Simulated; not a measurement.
# O4Cu2Sr2, r2SCAN +U: a self-consistent calculation at fixed positions

Program: an electronic-structure code (development build), plane waves with its own PAW datasets. The cell matches entry 1525982 of the Crystallography Open Database, at 0.965 times its volume per atom.

## Input

Lengths are in Å, energies in eV and positions fractional. Keys for the starting density, mixing and convergence are left out.

```yaml
crystal:
  lattice:
    - [1.76516936, 8.06433339, 0.0]
    - [1.76516936, -8.06433339, 0.0]
    - [0.0, 0.0, -3.83869978]
  atoms:
    - { symbol: O, position: [0.942, 0.058, 0.75], spin: 0.0 }
    - { symbol: O, position: [0.058, 0.942, 0.25], spin: 0.0 }
    - { symbol: O, position: [0.181, 0.819, 0.75], spin: 0.0 }
    - { symbol: O, position: [0.819, 0.181, 0.25], spin: 0.0 }
    - { symbol: Cu, position: [0.062, 0.938, 0.75], spin: 1.0 }
    - { symbol: Cu, position: [0.938, 0.062, 0.25], spin: 1.0 }
    - { symbol: Sr, position: [0.32, 0.68, 0.75], spin: 0.0 }
    - { symbol: Sr, position: [0.68, 0.32, 0.25], spin: 0.0 }
kpoints:
  mp_grid: { grid: [5, 5, 5], shift: [0.0, 0.0, 0.0] }
magnetization:
  spin_polarized: true
scf:
  occupations: { method: fermi_dirac }
hamiltonian:
  pseudopotentials: { kind: paw }
  xc: r2scan
  hubbard:
    projectors: all-electron-ortho-atomic
    sites: [{ species: Cu, l: d, u_eff: 6.89 }]
basis:
  ecutwfc: 500
```

## Result

- Free energy: -22649.0252 eV per cell, -2831.1282 eV per atom (its zero depends on the PAW datasets)
- Energy extrapolated to zero smearing: -22649.0250 eV per cell
- Valence electrons: 82
- k-points at the start of the run: 27
- Spin: collinear
- Total spin moment of the cell: about 2.0 μB

Electrons near each atom are the smooth valence density's integral over a sphere (radii in Å: O 0.95, Cu 1.40, Sr 1.40). The spheres may overlap, only waves up to 11 Å⁻¹ are summed, and the values aren't ionic charges. The spin moments are the program's own, from other spheres that don't overlap.

| Atom | Electrons | Spin moment, μB |
|---|---|---|
| O 1 | 5.75 | 0.19 |
| O 2 | 5.75 | 0.19 |
| O 3 | 5.75 | 0.07 |
| O 4 | 5.75 | 0.07 |
| Cu 5 | 19.18 | 0.72 |
| Cu 6 | 19.18 | 0.72 |
| Sr 7 | 8.25 | 0.00 |
| Sr 8 | 8.25 | 0.00 |

Long-wave Fourier components of the smooth valence density, as its integral over the cell times exp(-iG·r), in electrons:

| h k l | d, Å | Re | Im |
|---|---|---|---|
| 1 -1 0 | 8.064 | 15.8 | 0.00 |
| 2 -2 0 | 4.032 | -2.47 | 0.00 |
| 1 -1 1 | 3.466 | 14.0 | 0.00 |
| 1 -1 -1 | 3.466 | -14.0 | 0.00 |
| 0 1 0 | 3.449 | 36.9 | 0.00 |
| 1 0 0 | 3.449 | 36.9 | 0.00 |
| 1 -2 0 | 2.951 | 15.4 | 0.00 |
| 2 -1 0 | 2.951 | 15.4 | 0.00 |
| 2 -2 1 | 2.780 | 18.9 | 0.00 |
| 2 -2 -1 | 2.780 | -18.9 | 0.00 |
| 3 -3 0 | 2.688 | -9.44 | 0.00 |
| 0 1 1 | 2.565 | -21.6 | 0.00 |
| 0 1 -1 | 2.565 | 21.6 | 0.00 |
| 1 0 1 | 2.565 | 21.6 | 0.00 |

This state isn't known to be the ground state.
